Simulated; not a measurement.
# Pd2F4, PBE +U: a self-consistent calculation at fixed positions

Program: an electronic-structure code (development build), plane waves with its own PAW datasets. The cell is a known structure type with other elements put in, at an estimated volume. It was generated, and needn't be a real material.

## Input

Lengths are in Å, energies in eV and positions fractional. Keys for the starting density, mixing and convergence are left out.

```yaml
crystal:
  lattice:
    - [5.13254195, 0.0, 0.0]
    - [0.0, 5.13254195, 0.0]
    - [0.0, 0.0, 3.37388506]
  atoms:
    - { symbol: Pd, position: [0.0, 0.0, 0.0], spin: 2.0 }
    - { symbol: Pd, position: [0.5, 0.5, 0.5], spin: 2.0 }
    - { symbol: F, position: [0.304, 0.304, 0.0] }
    - { symbol: F, position: [0.696, 0.696, 0.0] }
    - { symbol: F, position: [0.804, 0.196, 0.5] }
    - { symbol: F, position: [0.196, 0.804, 0.5] }
kpoints:
  mp_grid: { grid: [4, 4, 5], shift: [0.0, 0.0, 0.5] }
magnetization:
  spin_polarized: true
scf:
  occupations: { method: fermi_dirac }
hamiltonian:
  pseudopotentials: { kind: paw }
  xc: pbe
  hubbard:
    projectors: all-electron-ortho-atomic
    sites: [{ species: Pd, l: d, u_eff: 1.58 }]
basis:
  ecutwfc: 420
```

## Result

- Free energy: -17173.8488 eV per cell, -2862.3081 eV per atom (its zero depends on the PAW datasets)
- Energy extrapolated to zero smearing: -17173.8484 eV per cell
- Valence electrons: 64
- k-points at the start of the run: 42 (the crystal's symmetry wasn't imposed)
- Spin: collinear
- Total spin moment of the cell: about 0.0 μB

Electrons near each atom are the smooth valence density's integral over a sphere (radii in Å: Pd 1.40, F 0.96). The spheres may overlap, only waves up to 11 Å⁻¹ are summed, and the values aren't ionic charges. The spin moments are the program's own, from other spheres that don't overlap.

| Atom | Electrons | Spin moment, μB |
|---|---|---|
| Pd 1 | 16.84 | -1.29 |
| Pd 2 | 16.84 | 1.29 |
| F 3 | 6.66 | 0.07 |
| F 4 | 6.66 | 0.07 |
| F 5 | 6.66 | -0.07 |
| F 6 | 6.66 | -0.07 |

Long-wave Fourier components of the smooth valence density, as its integral over the cell times exp(-iG·r), in electrons:

| h k l | d, Å | Re | Im |
|---|---|---|---|
| 1 1 0 | 3.629 | 28.5 | 0.00 |
| 1 -1 0 | 3.629 | 28.5 | 0.00 |
| 0 1 1 | 2.819 | 14.9 | 0.00 |
| 0 1 -1 | 2.819 | 14.9 | 0.00 |
| 1 0 1 | 2.819 | 14.9 | 0.00 |
| 1 0 -1 | 2.819 | 14.9 | 0.00 |
| 0 2 0 | 2.566 | 4.79 | 0.00 |
| 2 0 0 | 2.566 | 4.79 | 0.00 |
| 1 1 1 | 2.471 | -17.1 | 0.00 |
| 1 1 -1 | 2.471 | -17.1 | 0.00 |
| 1 -1 1 | 2.471 | 17.1 | 0.00 |
| 1 -1 -1 | 2.471 | 17.1 | 0.00 |
| 1 2 0 | 2.295 | 10.7 | 0.00 |
| 1 -2 0 | 2.295 | -10.7 | 0.00 |

This state isn't known to be the ground state.
